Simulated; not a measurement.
# S8La4Cu4, a composed functional: a self-consistent calculation at fixed positions

Program: an electronic-structure code (development build), plane waves with its own PAW datasets. The cell is a known structure type with other elements put in, at an estimated volume. It was generated, and needn't be a real material.

## Input

Lengths are in Å, energies in eV and positions fractional. Keys for the starting density, mixing and convergence are left out.

```yaml
crystal:
  lattice:
    - [6.468293, 0.0, 0.0]
    - [0.0, 7.084529, 0.0]
    - [-0.969429, 0.0, 6.715759]
  atoms:
    - { symbol: S, position: [0.0733, 0.2278, 0.4998] }
    - { symbol: S, position: [0.9267, 0.7278, 0.0002] }
    - { symbol: S, position: [0.9267, 0.7722, 0.5002] }
    - { symbol: S, position: [0.0733, 0.2722, 0.9998] }
    - { symbol: La, position: [0.80606, 0.05005, 0.19683] }
    - { symbol: La, position: [0.19394, 0.55005, 0.30317] }
    - { symbol: La, position: [0.19394, 0.94995, 0.80317] }
    - { symbol: La, position: [0.80606, 0.44995, 0.69683] }
    - { symbol: Cu, position: [0.40967, 0.15572, 0.43886] }
    - { symbol: Cu, position: [0.59033, 0.65572, 0.06114] }
    - { symbol: Cu, position: [0.59033, 0.84428, 0.56114] }
    - { symbol: Cu, position: [0.40967, 0.34428, 0.93886] }
    - { symbol: S, position: [0.4091, 0.6151, 0.7161] }
    - { symbol: S, position: [0.5909, 0.1151, 0.7839] }
    - { symbol: S, position: [0.5909, 0.3849, 0.2839] }
    - { symbol: S, position: [0.4091, 0.8849, 0.2161] }
kpoints:
  mp_grid: { grid: [3, 3, 3], shift: [0.0, 0.5, 0.5] }
magnetization:
  spin_polarized: false
scf:
  occupations: { method: fermi_dirac }
  lower_state_search: "off"
hamiltonian:
  pseudopotentials: { kind: paw }
  xc: { exchange: r2scan, correlation: pbe }
basis:
  ecutwfc: 500
```

## Result

- Free energy: -58853.1093 eV per cell, -3678.3193 eV per atom (its zero depends on the PAW datasets)
- Energy extrapolated to zero smearing: -58853.1093 eV per cell
- Valence electrons: 168
- k-points at the start of the run: 10
- Spin: not polarised

Electrons near each atom are the smooth valence density's integral over a sphere (radii in Å: S 1.32, La 1.40, Cu 1.40). The spheres may overlap, only waves up to 11 Å⁻¹ are summed, and the values aren't ionic charges.

| Atom | Electrons |
|---|---|
| S 1 | 5.58 |
| S 2 | 5.58 |
| S 3 | 5.58 |
| S 4 | 5.58 |
| La 5 | 8.24 |
| La 6 | 8.24 |
| La 7 | 8.24 |
| La 8 | 8.24 |
| Cu 9 | 18.67 |
| Cu 10 | 18.67 |
| Cu 11 | 18.67 |
| Cu 12 | 18.67 |
| S 13 | 5.55 |
| S 14 | 5.55 |
| S 15 | 5.55 |
| S 16 | 5.55 |

Long-wave Fourier components of the smooth valence density, as its integral over the cell times exp(-iG·r), in electrons:

| h k l | d, Å | Re | Im |
|---|---|---|---|
| 1 0 0 | 6.402 | -47.0 | 0.00 |
| 0 1 1 | 4.874 | -25.9 | 0.00 |
| 0 1 -1 | 4.874 | -25.9 | 0.00 |
| 1 1 0 | 4.750 | -23.6 | 0.00 |
| 1 -1 0 | 4.750 | 23.6 | 0.00 |
| 1 1 -1 | 4.088 | 20.0 | 0.00 |
| 1 -1 -1 | 4.088 | 20.0 | 0.00 |
| 1 1 1 | 3.698 | 31.6 | 0.00 |
| 1 -1 1 | 3.698 | 31.6 | 0.00 |
| 0 2 0 | 3.542 | -18.5 | 0.00 |
| 0 0 2 | 3.358 | 30.1 | 0.00 |
| 2 0 0 | 3.201 | 24.1 | 0.00 |
| 1 0 -2 | 3.166 | -51.1 | 0.00 |
| 0 2 1 | 3.133 | -19.0 | 0.00 |

This state isn't known to be the ground state.
